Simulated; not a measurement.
# Ho2Ni10, a composed functional: a self-consistent calculation at fixed positions

Program: an electronic-structure code (development build), plane waves with its own PAW datasets. The cell is strained, with displaced atoms. It was generated, and needn't be a real material.

## Input

Lengths are in Å, energies in eV and positions fractional. Keys for the starting density, mixing and convergence are left out.

```yaml
crystal:
  lattice:
    - [2.414955, 4.185314, -0.001096]
    - [-2.414682, 4.185157, 0.001942]
    - [-0.00493, 0.000792, 7.839807]
  atoms:
    - { symbol: Ho, position: [0.063691, 0.958372, 0.99244] }
    - { symbol: Ho, position: [0.990718, 0.052074, 0.497132] }
    - { symbol: Ni, position: [0.301068, 0.309887, 0.993348] }
    - { symbol: Ni, position: [0.287347, 0.348464, 0.479212] }
    - { symbol: Ni, position: [0.672114, 0.665514, 0.009018] }
    - { symbol: Ni, position: [0.691104, 0.62002, 0.486793] }
    - { symbol: Ni, position: [0.494473, 0.45547, 0.271243] }
    - { symbol: Ni, position: [0.508654, 0.547609, 0.734673] }
    - { symbol: Ni, position: [0.522583, 0.013473, 0.252699] }
    - { symbol: Ni, position: [0.541208, 0.992212, 0.742798] }
    - { symbol: Ni, position: [0.027131, 0.482563, 0.257953] }
    - { symbol: Ni, position: [0.917051, 0.565182, 0.771568] }
kpoints:
  mp_grid: { grid: [4, 4, 3], shift: [0.0, 0.0, 0.0] }
magnetization:
  spin_polarized: false
scf:
  occupations: { method: fermi_dirac }
  lower_state_search: standard
hamiltonian:
  pseudopotentials: { kind: paw }
  xc: { exchange: r2scan, correlation: pbesol }
basis:
  ecutwfc: 500
```

## Result

- Free energy: -81173.9103 eV per cell, -6764.4925 eV per atom (its zero depends on the PAW datasets)
- Energy extrapolated to zero smearing: -81173.3281 eV per cell
- Valence electrons: 222
- k-points at the start of the run: 26
- Spin: not polarised

Electrons near each atom are the smooth valence density's integral over a sphere (radii in Å: Ho 1.40, Ni 1.38). The spheres may overlap, only waves up to 11 Å⁻¹ are summed, and the values aren't ionic charges.

| Atom | Electrons |
|---|---|
| Ho 1 | 19.07 |
| Ho 2 | 19.15 |
| Ni 3 | 17.96 |
| Ni 4 | 18.40 |
| Ni 5 | 18.11 |
| Ni 6 | 18.24 |
| Ni 7 | 18.40 |
| Ni 8 | 18.19 |
| Ni 9 | 18.19 |
| Ni 10 | 18.29 |
| Ni 11 | 18.40 |
| Ni 12 | 18.65 |

Long-wave Fourier components of the smooth valence density, as its integral over the cell times exp(-iG·r), in electrons:

| h k l | d, Å | Re | Im |
|---|---|---|---|
| 0 0 1 | 7.840 | -3.40 | -3.44 |
| 1 1 0 | 4.185 | -36.0 | -7.21 |
| 1 0 0 | 4.183 | -22.7 | 4.48 |
| 0 1 0 | 4.183 | -31.0 | 0.09 |
| 0 0 2 | 3.920 | 1.96 | 13.9 |
| 0 1 1 | 3.692 | -9.74 | 14.7 |
| 1 1 1 | 3.692 | 4.57 | 3.09 |
| 1 0 -1 | 3.692 | 13.2 | -6.38 |
| 1 1 -1 | 3.692 | -18.9 | -1.28 |
| 1 0 1 | 3.689 | -10.8 | -6.54 |
| 0 1 -1 | 3.689 | 25.6 | 6.81 |
| 0 1 2 | 2.862 | 23.6 | -14.7 |
| 1 0 -2 | 2.862 | 31.5 | -19.7 |
| 1 1 2 | 2.861 | 18.6 | -19.8 |

This state isn't known to be the ground state.
